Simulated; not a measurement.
# Na4HgP2, PBE with spin-orbit coupling: a self-consistent calculation at fixed positions

Program: an electronic-structure code (development build), plane waves with its own PAW datasets. The cell is a known structure type with other elements put in, at an estimated volume, with no exact symmetry. It was generated, and needn't be a real material.

## Input

Lengths are in Å, energies in eV and positions fractional. Keys for the starting density, mixing and convergence are left out.

```yaml
crystal:
  lattice:
    - [4.94738312, 0.02756924, -0.05763546]
    - [-2.44981564, 4.32321407, -0.01448612]
    - [-0.11353704, -2.9760218, 8.51132438]
  atoms:
    - { symbol: Na, position: [0.219309, 0.420838, 0.595704] }
    - { symbol: Na, position: [0.717825, 0.52286, 0.384739] }
    - { symbol: Hg, position: [0.962094, 0.024832, 0.028604] }
    - { symbol: P, position: [0.076659, 0.190783, 0.301497] }
    - { symbol: P, position: [0.952492, 0.802176, 0.710202] }
    - { symbol: Na, position: [0.430182, 0.761555, 0.239612] }
    - { symbol: Na, position: [0.612308, 0.178157, 0.789553] }
kpoints:
  mp_grid: { grid: [4, 5, 2], shift: [0.5, 0.0, 0.0] }
magnetization:
  noncollinear: true
  spin_orbit: true
scf:
  occupations: { method: fermi_dirac }
hamiltonian:
  pseudopotentials: { kind: paw_fr }
  xc: pbe
basis:
  ecutwfc: 420
```

## Result

- Free energy: -21312.8736 eV per cell, -3044.6962 eV per atom (its zero depends on the PAW datasets)
- Energy extrapolated to zero smearing: -21312.8719 eV per cell
- Valence electrons: 66
- k-points at the start of the run: 20
- Spin: spinor wavefunctions, with every site's spin moment under 0.01 μB

Electrons near each atom are the smooth valence density's integral over a sphere (radii in Å: Na 1.40, Hg 1.40, P 1.39). The spheres may overlap, only waves up to 11 Å⁻¹ are summed, and the values aren't ionic charges.

| Atom | Electrons |
|---|---|
| Na 1 | 8.38 |
| Na 2 | 8.35 |
| Hg 3 | 18.65 |
| P 4 | 4.61 |
| P 5 | 4.28 |
| Na 6 | 8.33 |
| Na 7 | 8.28 |

Long-wave Fourier components of the smooth valence density, as its integral over the cell times exp(-iG·r), in electrons:

| h k l | d, Å | Re | Im |
|---|---|---|---|
| 0 0 1 | 8.479 | 5.06 | -4.21 |
| 0 1 -1 | 4.289 | 15.9 | -2.15 |
| 0 0 2 | 4.240 | -1.39 | -1.99 |
| 1 0 0 | 4.235 | 8.48 | 4.77 |
| 1 -1 0 | 4.225 | 12.9 | 9.11 |
| 1 0 -1 | 4.125 | 11.6 | 4.72 |
| 0 1 0 | 4.080 | 7.09 | -4.11 |
| 1 -1 1 | 4.041 | 13.0 | -1.51 |
| 0 1 -2 | 3.616 | 3.74 | -0.22 |
| 1 -1 -1 | 3.566 | 1.25 | 10.4 |
| 1 0 1 | 3.523 | 10.2 | 5.47 |
| 1 0 -2 | 3.341 | 33.5 | 9.39 |
| 0 1 1 | 3.268 | 34.5 | 0.07 |
| 1 -1 2 | 3.258 | 33.7 | -2.89 |

This state isn't known to be the ground state.
